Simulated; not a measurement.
# Pd12Lu4B4, a composed functional: a self-consistent calculation at fixed positions

Program: an electronic-structure code (development build), plane waves with its own PAW datasets. The cell is strained, with displaced atoms. It was generated, and needn't be a real material.

## Input

Lengths are in Å, energies in eV and positions fractional. Keys for the starting density, mixing and convergence are left out.

```yaml
crystal:
  lattice:
    - [8.21248, -0.035595, 0.107001]
    - [-0.035595, 8.608684, 0.026644]
    - [0.053501, 0.013322, 4.121963]
  atoms:
    - { symbol: Pd, position: [0.9962, 0.242821, 0.512811] }
    - { symbol: Pd, position: [0.004007, 0.756752, 0.509348] }
    - { symbol: Pd, position: [0.510553, 0.258942, 0.49911] }
    - { symbol: Pd, position: [0.505866, 0.746226, 0.514312] }
    - { symbol: Pd, position: [0.25626, 0.998695, 0.503261] }
    - { symbol: Pd, position: [0.243588, 0.50933, 0.51017] }
    - { symbol: Pd, position: [0.749002, 0.997382, 0.513557] }
    - { symbol: Pd, position: [0.741664, 0.510006, 0.466306] }
    - { symbol: Pd, position: [0.247403, 0.246879, 0.998666] }
    - { symbol: Pd, position: [0.253462, 0.74249, 0.030991] }
    - { symbol: Pd, position: [0.746248, 0.255399, 0.995091] }
    - { symbol: Pd, position: [0.746629, 0.744357, 0.990666] }
    - { symbol: Lu, position: [0.989924, 0.002593, 0.005509] }
    - { symbol: Lu, position: [0.005804, 0.50804, 0.011532] }
    - { symbol: Lu, position: [0.488183, 0.995126, 0.009805] }
    - { symbol: Lu, position: [0.490153, 0.503808, 0.000954] }
    - { symbol: B, position: [0.242616, 0.244933, 0.50716] }
    - { symbol: B, position: [0.243256, 0.748608, 0.514041] }
    - { symbol: B, position: [0.747996, 0.248361, 0.523621] }
    - { symbol: B, position: [0.755195, 0.761827, 0.483473] }
kpoints:
  mp_grid: { grid: [3, 2, 5], shift: [0.0, 0.0, 0.5] }
magnetization:
  spin_polarized: false
scf:
  occupations: { method: gaussian, width: 0.0965 }
  lower_state_search: "off"
hamiltonian:
  pseudopotentials: { kind: paw }
  xc:
    exchange: { pbe: { weight: 1.0, kappa: 0.936, mu: 0.214 } }
    correlation: lyp
basis:
  ecutwfc: 420
```

## Result

- Free energy: -143113.2353 eV per cell, -7155.6618 eV per atom (its zero depends on the PAW datasets)
- Energy extrapolated to zero smearing: -143113.2100 eV per cell
- Valence electrons: 328
- k-points at the start of the run: 16
- Spin: not polarised

Electrons near each atom are the smooth valence density's integral over a sphere (radii in Å: Pd 1.40, Lu 1.40, B 1.15). The spheres may overlap, only waves up to 11 Å⁻¹ are summed, and the values aren't ionic charges.

| Atom | Electrons |
|---|---|
| Pd 1 | 17.70 |
| Pd 2 | 17.77 |
| Pd 3 | 17.66 |
| Pd 4 | 17.67 |
| Pd 5 | 17.61 |
| Pd 6 | 17.63 |
| Pd 7 | 17.66 |
| Pd 8 | 17.54 |
| Pd 9 | 17.65 |
| Pd 10 | 17.73 |
| Pd 11 | 17.68 |
| Pd 12 | 17.69 |
| Lu 13 | 22.91 |
| Lu 14 | 22.91 |
| Lu 15 | 22.90 |
| Lu 16 | 22.96 |
| B 17 | 3.28 |
| B 18 | 3.50 |
| B 19 | 3.49 |
| B 20 | 3.47 |

Long-wave Fourier components of the smooth valence density, as its integral over the cell times exp(-iG·r), in electrons:

| h k l | d, Å | Re | Im |
|---|---|---|---|
| 0 1 0 | 8.608 | -1.15 | 4.57 |
| 1 0 0 | 8.210 | -1.45 | -0.83 |
| 1 -1 0 | 5.967 | 1.04 | 2.35 |
| 1 1 0 | 5.916 | 3.42 | 0.38 |
| 0 2 0 | 4.304 | 15.3 | -6.26 |
| 0 0 1 | 4.121 | 15.5 | -1.91 |
| 2 0 0 | 4.105 | 14.8 | 0.47 |
| 1 -2 0 | 3.826 | 1.95 | 0.27 |
| 1 2 0 | 3.799 | -2.67 | -7.26 |
| 0 1 1 | 3.726 | 0.04 | 2.67 |
| 1 0 1 | 3.722 | -1.00 | -2.72 |
| 2 -1 0 | 3.718 | 1.57 | 7.99 |
| 0 1 -1 | 3.708 | -3.88 | -3.73 |
| 2 1 0 | 3.693 | 0.31 | 7.64 |

This state isn't known to be the ground state.
